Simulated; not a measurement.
# Fe2O2Cl2, a composed functional: a self-consistent calculation at fixed positions

Program: an electronic-structure code (development build), plane waves with its own PAW datasets. The cell is strained, with displaced atoms. It was generated, and needn't be a real material.

## Input

Lengths are in Å, energies in eV and positions fractional. Keys for the starting density, mixing and convergence are left out.

```yaml
crystal:
  lattice:
    - [3.964449, -0.052001, -0.045448]
    - [-0.045761, 3.424061, -0.059519]
    - [-0.092714, -0.137977, 7.64667]
  atoms:
    - { symbol: Fe, position: [0.996117, 0.512489, 0.091927], spin: 4.0 }
    - { symbol: Fe, position: [0.497429, 0.000101, 0.902038], spin: 4.0 }
    - { symbol: O, position: [0.986298, 0.995618, 0.91953] }
    - { symbol: O, position: [0.504855, 0.492329, 0.083131] }
    - { symbol: Cl, position: [0.005264, 0.012098, 0.307216] }
    - { symbol: Cl, position: [0.496739, 0.508753, 0.697242] }
kpoints:
  mp_grid: { grid: [5, 5, 3], shift: [0, 0, 0] }
magnetization:
  spin_polarized: true
scf:
  occupations: { method: methfessel_paxton, width: 0.2053 }
hamiltonian:
  pseudopotentials: { kind: paw }
  xc: { exchange: pbesol, correlation: pbesol, exx: { coeff: 0.217 } }
basis:
  ecutwfc: 420
```

## Result

- Free energy: -12170.5174 eV per cell, -2028.4196 eV per atom (its zero depends on the PAW datasets)
- Energy extrapolated to zero smearing: -12170.5174 eV per cell
- Valence electrons: 58
- k-points at the start of the run: 38
- Spin: collinear
- Total spin moment of the cell: about 10.0 μB

Electrons near each atom are the smooth valence density's integral over a sphere (radii in Å: Fe 1.40, O 0.95, Cl 1.28). The spheres may overlap, only waves up to 11 Å⁻¹ are summed, and the values aren't ionic charges. The spin moments are the program's own, from other spheres that don't overlap.

| Atom | Electrons | Spin moment, μB |
|---|---|---|
| Fe 1 | 15.46 | 3.91 |
| Fe 2 | 15.50 | 3.89 |
| O 3 | 5.70 | 0.43 |
| O 4 | 5.68 | 0.45 |
| Cl 5 | 6.25 | 0.22 |
| Cl 6 | 6.28 | 0.21 |

Long-wave Fourier components of the smooth valence density, as its integral over the cell times exp(-iG·r), in electrons:

| h k l | d, Å | Re | Im |
|---|---|---|---|
| 0 0 1 | 7.641 | 30.3 | 0.41 |
| 1 0 0 | 3.962 | -0.02 | 0.47 |
| 0 0 2 | 3.821 | 7.23 | 0.48 |
| 1 0 -1 | 3.553 | 0.07 | 17.4 |
| 1 0 1 | 3.483 | 0.26 | -15.8 |
| 0 1 0 | 3.421 | 0.04 | 0.76 |
| 0 1 -1 | 3.165 | -0.12 | -9.55 |
| 0 1 1 | 3.082 | -0.41 | 10.9 |
| 1 0 -2 | 2.784 | 0.76 | 9.19 |
| 1 0 2 | 2.718 | 1.19 | -8.32 |
| 1 -1 0 | 2.625 | -6.71 | -0.97 |
| 0 1 -2 | 2.596 | -1.19 | -29.0 |
| 1 1 0 | 2.556 | -6.90 | 0.53 |
| 0 0 3 | 2.547 | 0.32 | -0.45 |

This state isn't known to be the ground state.
